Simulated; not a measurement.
# Cs2Cl6Re, PBE: a self-consistent calculation at fixed positions

Program: an electronic-structure code (development build), plane waves with its own PAW datasets. The cell is strained, with displaced atoms. It was generated, and needn't be a real material.

## Input

Lengths are in Å, energies in eV and positions fractional. Keys for the starting density, mixing and convergence are left out.

```yaml
crystal:
  lattice:
    - [-0.143451, 5.041579, 4.930681]
    - [5.078599, -0.095626, 4.882856]
    - [5.043904, 4.959059, -0.060931]
  atoms:
    - { symbol: Cs, position: [0.246419, 0.25985, 0.237824] }
    - { symbol: Cs, position: [0.735254, 0.727907, 0.777267] }
    - { symbol: Cl, position: [0.747351, 0.241322, 0.234372] }
    - { symbol: Cl, position: [0.215412, 0.77663, 0.241132] }
    - { symbol: Cl, position: [0.219118, 0.814232, 0.769736] }
    - { symbol: Cl, position: [0.816984, 0.234392, 0.745865] }
    - { symbol: Cl, position: [0.235515, 0.223496, 0.776563] }
    - { symbol: Cl, position: [0.78936, 0.774053, 0.231662] }
    - { symbol: Re, position: [0.005775, 0.983513, 0.015425] }
kpoints:
  mp_grid: { grid: [3, 3, 3], shift: [0.5, 0.0, 0.5] }
magnetization:
  spin_polarized: false
scf:
  occupations: { method: fermi_dirac }
  lower_state_search: "off"
hamiltonian:
  pseudopotentials: { kind: paw }
  xc: pbe
basis:
  ecutwfc: 420
```

## Result

- Free energy: -28696.4354 eV per cell, -3188.4928 eV per atom (its zero depends on the PAW datasets)
- Energy extrapolated to zero smearing: -28696.2605 eV per cell
- Valence electrons: 75
- k-points at the start of the run: 14
- Spin: not polarised

Electrons near each atom are the smooth valence density's integral over a sphere (radii in Å: Cs 1.40, Cl 1.28, Re 1.40). The spheres may overlap, only waves up to 11 Å⁻¹ are summed, and the values aren't ionic charges.

| Atom | Electrons |
|---|---|
| Cs 1 | 6.70 |
| Cs 2 | 6.70 |
| Cl 3 | 6.25 |
| Cl 4 | 6.38 |
| Cl 5 | 6.44 |
| Cl 6 | 6.31 |
| Cl 7 | 6.32 |
| Cl 8 | 6.47 |
| Re 9 | 14.27 |

Long-wave Fourier components of the smooth valence density, as the integral over the cell of the density times exp(-iG·r), in electrons:

| h k l | d, Å | Re | Im |
|---|---|---|---|
| 1 0 0 | 5.920 | 18.7 | -0.87 |
| 0 1 0 | 5.845 | 17.1 | 0.53 |
| 0 0 1 | 5.796 | 17.0 | -1.27 |
| 1 1 1 | 5.703 | 19.8 | -1.13 |
| 0 1 1 | 5.130 | 11.8 | 2.02 |
| 1 0 1 | 5.046 | 11.5 | -1.18 |
| 1 1 0 | 4.936 | 11.4 | -1.77 |
| 1 -1 0 | 3.662 | 10.7 | -3.77 |
| 1 0 -1 | 3.596 | 9.01 | -0.34 |
| 1 1 2 | 3.536 | 9.41 | -1.01 |
| 0 1 -1 | 3.534 | 8.74 | 1.59 |
| 2 1 1 | 3.523 | 10.5 | 3.27 |
| 1 2 1 | 3.519 | 10.3 | 2.94 |
| 1 -1 -1 | 3.126 | 10.1 | -1.71 |

This state isn't known to be the ground state.
